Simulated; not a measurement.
# Fe2F5H, r2SCAN +U: a self-consistent calculation at fixed positions

Program: an electronic-structure code (development build), plane waves with its own PAW datasets. The cell is a crystal's, with a point defect. It was generated, and needn't be a real material.

## Input

Lengths are in Å, energies in eV and positions fractional. Keys for the starting density, mixing and convergence are left out.

```yaml
crystal:
  lattice:
    - [4.626912, 0.00029, -0.003987]
    - [-2.313205, 4.009468, 0.003656]
    - [-2.317063, 1.33817, 4.285126]
  atoms:
    - { symbol: Fe, position: [0.003897, 0.000626, 0.980347] }
    - { symbol: Fe, position: [0.506093, 0.483856, 0.534363] }
    - { symbol: F, position: [0.140158, 0.297594, 0.245171] }
    - { symbol: F, position: [0.771137, 0.630944, 0.275493] }
    - { symbol: F, position: [0.41934, 0.921574, 0.241443] }
    - { symbol: H, position: [0.940395, 0.76839, 0.76397] }
    - { symbol: F, position: [0.221454, 0.381168, 0.713563] }
    - { symbol: F, position: [0.609118, 0.084617, 0.777095] }
kpoints:
  mp_grid: { grid: [5, 5, 4], shift: [0.0, 0.0, 0.0] }
magnetization:
  spin_polarized: false
scf:
  occupations: { method: fermi_dirac }
  lower_state_search: "off"
hamiltonian:
  pseudopotentials: { kind: paw }
  xc: r2scan
  hubbard:
    projectors: all-electron-ortho-atomic
    sites: [{ species: Fe, l: d, u: 4.02, j: 0.78 }]
basis:
  ecutwfc: 500
```

## Result

- Free energy: -13029.3363 eV per cell, -1628.6670 eV per atom (its zero depends on the PAW datasets)
- Energy extrapolated to zero smearing: -13029.2561 eV per cell
- Valence electrons: 68
- k-points at the start of the run: 51
- Spin: not polarised

Electrons near each atom are the smooth valence density's integral over a sphere (radii in Å: Fe 1.40, F 0.96, H 0.66). The spheres may overlap, only waves up to 11 Å⁻¹ are summed, and the values aren't ionic charges.

| Atom | Electrons |
|---|---|
| Fe 1 | 16.78 |
| Fe 2 | 17.18 |
| F 3 | 6.77 |
| F 4 | 6.77 |
| F 5 | 6.74 |
| H 6 | 0.65 |
| F 7 | 6.86 |
| F 8 | 6.81 |

Eigenvalues of the Hubbard occupation matrices (for one spin):

- Fe 1 3d: 0.21 0.30 0.61 0.98 0.99
- Fe 2 3d: 0.19 0.25 0.70 0.96 0.99

Long-wave Fourier components of the smooth valence density, as its integral over the cell times exp(-iG·r), in electrons:

| h k l | d, Å | Re | Im |
|---|---|---|---|
| 0 0 1 | 4.283 | -0.54 | -1.24 |
| 1 -1 -1 | 3.828 | 2.12 | 0.43 |
| 0 1 0 | 3.827 | 0.39 | -6.08 |
| 1 0 0 | 3.825 | -3.46 | -3.17 |
| 0 1 1 | 3.403 | 33.6 | 1.27 |
| 1 0 -1 | 3.402 | 22.3 | 3.14 |
| 1 -1 0 | 3.397 | 22.5 | 3.42 |
| 1 -1 -2 | 2.509 | 17.4 | -2.76 |
| 0 1 -1 | 2.506 | 15.6 | 0.52 |
| 1 0 1 | 2.505 | 18.8 | -2.72 |
| 1 1 0 | 2.315 | 3.09 | -0.30 |
| 1 -2 -1 | 2.314 | 12.7 | -5.58 |
| 2 -1 -1 | 2.313 | 7.65 | 3.04 |
| 0 1 2 | 2.164 | -1.94 | 9.88 |

This state isn't known to be the ground state.
